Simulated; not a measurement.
# CdRb2Se2O6, PBE: a self-consistent calculation at fixed positions

Program: an electronic-structure code (development build), plane waves with its own PAW datasets. The cell matches entry 1560328 of the Crystallography Open Database, at 0.998 times its volume per atom.

## Input

Lengths are in Å, energies in eV and positions fractional. Keys for the starting density, mixing and convergence are left out.

```yaml
crystal:
  lattice:
    - [5.746847, 0.0, 0.0]
    - [-2.873423, 4.976919, 0.0]
    - [-2.873423, 1.658973, 6.552233]
  atoms:
    - { symbol: Cd, position: [0.0, 0.0, 0.0] }
    - { symbol: Rb, position: [0.8038, 0.1962, 0.4113] }
    - { symbol: Rb, position: [0.1962, 0.8038, 0.5887] }
    - { symbol: Se, position: [0.62695, 0.37305, 0.88075] }
    - { symbol: Se, position: [0.37305, 0.62695, 0.11925] }
    - { symbol: O, position: [0.74441, 0.25559, 0.77203] }
    - { symbol: O, position: [0.74441, 0.71679, 0.77203] }
    - { symbol: O, position: [0.28321, 0.25559, 0.77203] }
    - { symbol: O, position: [0.25559, 0.74441, 0.22797] }
    - { symbol: O, position: [0.71679, 0.74441, 0.22797] }
    - { symbol: O, position: [0.25559, 0.28321, 0.22797] }
kpoints:
  mp_grid: { grid: [4, 4, 3], shift: [0.0, 0.0, 0.5] }
magnetization:
  spin_polarized: false
scf:
  occupations: { method: fermi_dirac }
  lower_state_search: "off"
hamiltonian:
  pseudopotentials: { kind: paw }
  xc: pbe
basis:
  ecutwfc: 420
```

## Result

- Free energy: -29130.8764 eV per cell, -2648.2615 eV per atom (its zero depends on the PAW datasets)
- Energy extrapolated to zero smearing: -29130.8764 eV per cell
- Valence electrons: 106
- k-points at the start of the run: 17
- Spin: not polarised

Electrons near each atom are the smooth valence density's integral over a sphere (radii in Å: Cd 1.40, Rb 1.40, Se 1.40, O 0.95). The spheres may overlap, only waves up to 11 Å⁻¹ are summed, and the values aren't ionic charges.

| Atom | Electrons |
|---|---|
| Cd 1 | 18.64 |
| Rb 2 | 7.46 |
| Rb 3 | 7.46 |
| Se 4 | 17.00 |
| Se 5 | 17.00 |
| O 6 | 5.76 |
| O 7 | 5.76 |
| O 8 | 5.76 |
| O 9 | 5.76 |
| O 10 | 5.76 |
| O 11 | 5.76 |

Long-wave Fourier components of the smooth valence density, as its integral over the cell times exp(-iG·r), in electrons:

| h k l | d, Å | Re | Im |
|---|---|---|---|
| 0 0 1 | 6.552 | 31.3 | 0.00 |
| 0 1 0 | 4.825 | -0.52 | 0.00 |
| 1 0 0 | 4.825 | -0.52 | 0.00 |
| 1 -1 -1 | 4.825 | -0.54 | 0.00 |
| 0 1 1 | 4.440 | 16.5 | 0.00 |
| 1 0 -1 | 4.440 | 16.5 | 0.00 |
| 1 -1 0 | 4.440 | 16.5 | 0.00 |
| 1 0 1 | 3.497 | -16.4 | 0.00 |
| 0 1 -1 | 3.497 | -16.4 | 0.00 |
| 1 -1 -2 | 3.497 | -16.4 | 0.00 |
| 0 0 2 | 3.276 | -7.21 | 0.00 |
| 0 1 2 | 3.085 | 41.3 | 0.00 |
| 1 0 -2 | 3.085 | 41.3 | 0.00 |
| 1 -1 1 | 3.085 | 41.3 | 0.00 |

This state isn't known to be the ground state.
